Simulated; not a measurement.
# Y2Ge2Al2In2Hg2, a composed functional: a self-consistent calculation at fixed positions

Program: an electronic-structure code (development build), plane waves with its own PAW datasets. The cell is a stack of two films. It was generated, and needn't be a real material.

## Input

Lengths are in Å, energies in eV and positions fractional. Keys for the starting density, mixing and convergence are left out.

```yaml
crystal:
  lattice:
    - [3.790106, 0.02279, 0.017445]
    - [0.031738, 5.333374, -0.026004]
    - [0.050329, -0.053875, 10.665042]
  atoms:
    - { symbol: "Y", position: [0.83447, 0.106248, 0.261366] }
    - { symbol: "Y", position: [0.339948, 0.605902, 0.39716] }
    - { symbol: Ge, position: [0.325943, 0.089921, 0.499466] }
    - { symbol: Ge, position: [0.907492, 0.599406, 0.16916] }
    - { symbol: Al, position: [0.379911, 0.837852, 0.054696] }
    - { symbol: Al, position: [0.351719, 0.333292, 0.056564] }
    - { symbol: In, position: [0.179583, 0.549694, 0.669167] }
    - { symbol: In, position: [0.734556, 0.80979, 0.866807] }
    - { symbol: Hg, position: [0.711325, 0.031841, 0.650494] }
    - { symbol: Hg, position: [0.231999, 0.324549, 0.881897] }
kpoints:
  mp_grid: { grid: [5, 4, 2], shift: [0.0, 0.0, 0.5] }
magnetization:
  spin_polarized: false
scf:
  occupations: { method: fermi_dirac }
  lower_state_search: "off"
hamiltonian:
  pseudopotentials: { kind: paw }
  xc: { exchange: r2scan, correlation: pbesol }
basis:
  ecutwfc: 500
```

## Result

- Free energy: -56356.0646 eV per cell, -5635.6065 eV per atom (its zero depends on the PAW datasets)
- Energy extrapolated to zero smearing: -56355.9751 eV per cell
- Valence electrons: 122
- k-points at the start of the run: 20
- Spin: not polarised

Electrons near each atom are the smooth valence density's integral over a sphere (radii in Å: Y 1.40, Ge 1.40, Al 1.40, In 1.40, Hg 1.40). The spheres may overlap, only waves up to 11 Å⁻¹ are summed, and the values aren't ionic charges.

| Atom | Electrons |
|---|---|
| Y 1 | 8.90 |
| Y 2 | 8.91 |
| Ge 3 | 13.38 |
| Ge 4 | 13.30 |
| Al 5 | 2.33 |
| Al 6 | 3.50 |
| In 7 | 11.57 |
| In 8 | 11.64 |
| Hg 9 | 18.90 |
| Hg 10 | 19.05 |

Long-wave Fourier components of the smooth valence density, as its integral over the cell times exp(-iG·r), in electrons:

| h k l | d, Å | Re | Im |
|---|---|---|---|
| 0 0 1 | 10.664 | -5.66 | 18.4 |
| 0 1 0 | 5.333 | 3.23 | -4.81 |
| 0 0 2 | 5.332 | -7.94 | -1.20 |
| 0 1 -1 | 4.789 | -24.6 | -6.09 |
| 0 1 1 | 4.751 | -11.0 | 10.5 |
| 1 0 0 | 3.790 | 3.56 | -4.84 |
| 0 1 -2 | 3.790 | 0.03 | -0.32 |
| 0 1 2 | 3.752 | 12.9 | -12.9 |
| 1 0 1 | 3.582 | 16.8 | -1.54 |
| 1 0 -1 | 3.560 | 5.73 | 13.6 |
| 0 0 3 | 3.555 | -10.3 | 19.4 |
| 1 1 0 | 3.107 | -29.7 | 26.5 |
| 1 0 2 | 3.103 | 5.09 | -28.7 |
| 1 0 -2 | 3.075 | -32.3 | -12.2 |

This state isn't known to be the ground state.
